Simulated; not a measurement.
# Nd4Au2, PBE: a self-consistent calculation at fixed positions

Program: an electronic-structure code (development build), plane waves with its own PAW datasets. The cell is a known structure type with other elements put in, at an estimated volume. It was generated, and needn't be a real material.

## Input

Lengths are in Å, energies in eV and positions fractional. Keys for the starting density, mixing and convergence are left out.

```yaml
crystal:
  lattice:
    - [1.79350442, 5.38051325, -6.44243763]
    - [3.58700883, 0.0, 0.0]
    - [-1.79350442, 1.79350442, 6.44243763]
  atoms:
    - { symbol: Nd, position: [0.33, 0.34, 0.01] }
    - { symbol: Nd, position: [0.83, 0.34, 0.51] }
    - { symbol: Nd, position: [0.17, 0.66, 0.49] }
    - { symbol: Nd, position: [0.67, 0.66, 0.99] }
    - { symbol: Au, position: [0.0, 0.0, 0.0] }
    - { symbol: Au, position: [0.5, 0.0, 0.5] }
kpoints:
  mp_grid: { grid: [3, 5, 3], shift: [0.5, 0.5, 0.5] }
magnetization:
  spin_polarized: true
scf:
  occupations: { method: fermi_dirac }
hamiltonian:
  pseudopotentials: { kind: paw }
  xc: pbe
basis:
  ecutwfc: 420
```

## Result

- Free energy: -55625.2411 eV per cell, -9270.8735 eV per atom (its zero depends on the PAW datasets)
- Energy extrapolated to zero smearing: -55624.9873 eV per cell
- Valence electrons: 94
- k-points at the start of the run: 23
- Spin: collinear
- Total spin moment of the cell: about 17.1 μB

Electrons near each atom are the smooth valence density's integral over a sphere (radii in Å: Nd 1.40, Au 1.40). The spheres may overlap, only waves up to 11 Å⁻¹ are summed, and the values aren't ionic charges. The spin moments are the program's own, from other spheres that don't overlap.

| Atom | Electrons | Spin moment, μB |
|---|---|---|
| Nd 1 | 11.63 | 3.74 |
| Nd 2 | 11.63 | 3.74 |
| Nd 3 | 11.63 | 3.74 |
| Nd 4 | 11.63 | 3.74 |
| Au 5 | 17.80 | 0.03 |
| Au 6 | 17.80 | 0.03 |

Long-wave Fourier components of the smooth valence density, as the integral over the cell of the density times exp(-iG·r), in electrons:

| h k l | d, Å | Re | Im |
|---|---|---|---|
| 1 0 -1 | 6.442 | 14.3 | 0.00 |
| 1 0 1 | 3.456 | 9.82 | 0.00 |
| 2 0 0 | 3.456 | 9.81 | 0.00 |
| 0 1 0 | 3.456 | 9.81 | 0.00 |
| 1 1 -1 | 3.456 | 9.81 | 0.00 |
| 2 0 -2 | 3.221 | 6.74 | 0.00 |
| 0 0 2 | 2.753 | 44.8 | 0.00 |
| 3 0 -1 | 2.753 | 44.8 | 0.00 |
| 1 -1 -1 | 2.753 | 44.8 | 0.00 |
| 2 1 -2 | 2.753 | 44.8 | 0.00 |
| 1 -1 1 | 2.536 | 40.5 | 0.00 |
| 2 1 0 | 2.536 | 40.5 | 0.00 |
| 0 1 -2 | 2.360 | 10.1 | 0.00 |
| 1 1 1 | 2.360 | 10.1 | 0.00 |

This state isn't known to be the ground state. An open f shell has many self-consistent states, and a run often ends in a higher one.
